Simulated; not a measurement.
# Y4F4Se4, r2SCAN: a self-consistent calculation at fixed positions

Program: an electronic-structure code (development build), plane waves with its own PAW datasets. The cell is a known structure type with other elements put in, then strained and with its atoms displaced. It was generated, and needn't be a real material.

## Input

Lengths are in Å, energies in eV and positions fractional. Keys for the starting density, mixing and convergence are left out.

```yaml
crystal:
  lattice:
    - [4.035981, -0.146436, 0.059031]
    - [-2.144808, 3.660549, 0.025101]
    - [0.242592, 0.259172, 17.211019]
  atoms:
    - { symbol: "Y", position: [0.977223, 0.078159, 0.982635] }
    - { symbol: "Y", position: [0.930977, 0.88267, 0.482065] }
    - { symbol: F, position: [0.965435, 0.013737, 0.249796] }
    - { symbol: F, position: [0.96883, 0.967632, 0.750366] }
    - { symbol: "Y", position: [0.289459, 0.585589, 0.262116] }
    - { symbol: "Y", position: [0.769007, 0.430098, 0.740061] }
    - { symbol: F, position: [0.400726, 0.677786, 0.738777] }
    - { symbol: F, position: [0.710877, 0.393458, 0.257906] }
    - { symbol: Se, position: [0.407702, 0.747277, 0.08914] }
    - { symbol: Se, position: [0.677346, 0.389191, 0.591469] }
    - { symbol: Se, position: [0.361675, 0.597488, 0.412108] }
    - { symbol: Se, position: [0.687372, 0.405497, 0.897184] }
kpoints:
  mp_grid: { grid: [5, 5, 1], shift: [0.0, 0.5, 0.0] }
magnetization:
  spin_polarized: false
scf:
  occupations: { method: fermi_dirac }
  lower_state_search: "off"
hamiltonian:
  pseudopotentials: { kind: paw }
  xc: r2scan
basis:
  ecutwfc: 500
```

## Result

- Free energy: -40612.2396 eV per cell, -3384.3533 eV per atom (its zero depends on the PAW datasets)
- Energy extrapolated to zero smearing: -40612.2385 eV per cell
- Valence electrons: 136
- k-points at the start of the run: 13
- Spin: not polarised

Electrons near each atom are the smooth valence density's integral over a sphere (radii in Å: Y 1.40, F 0.96, Se 1.40). The spheres may overlap, only waves up to 11 Å⁻¹ are summed, and the values aren't ionic charges.

| Atom | Electrons |
|---|---|
| Y 1 | 8.84 |
| Y 2 | 9.10 |
| F 3 | 6.80 |
| F 4 | 6.83 |
| Y 5 | 9.06 |
| Y 6 | 9.09 |
| F 7 | 6.81 |
| F 8 | 6.82 |
| Se 9 | 15.12 |
| Se 10 | 15.23 |
| Se 11 | 15.53 |
| Se 12 | 15.29 |

Long-wave Fourier components of the smooth valence density, as its integral over the cell times exp(-iG·r), in electrons:

| h k l | d, Å | Re | Im |
|---|---|---|---|
| 0 0 1 | 17.199 | -2.92 | 1.42 |
| 0 0 2 | 8.600 | -3.56 | 4.72 |
| 0 0 3 | 5.733 | 2.42 | -1.10 |
| 0 0 4 | 4.300 | 15.5 | 3.55 |
| 1 -1 0 | 3.623 | 3.46 | 3.40 |
| 0 1 0 | 3.579 | -26.1 | 8.75 |
| 1 -1 1 | 3.553 | 20.1 | 3.89 |
| 1 -1 -1 | 3.537 | -32.7 | 4.06 |
| 0 1 1 | 3.526 | 24.2 | -5.96 |
| 0 1 -1 | 3.482 | -3.87 | 2.13 |
| 0 0 5 | 3.440 | -8.04 | -6.42 |
| 1 0 0 | 3.406 | -11.5 | 14.3 |
| 1 0 1 | 3.368 | -22.6 | 3.01 |
| 1 -1 2 | 3.352 | 1.33 | 9.86 |

This state isn't known to be the ground state.
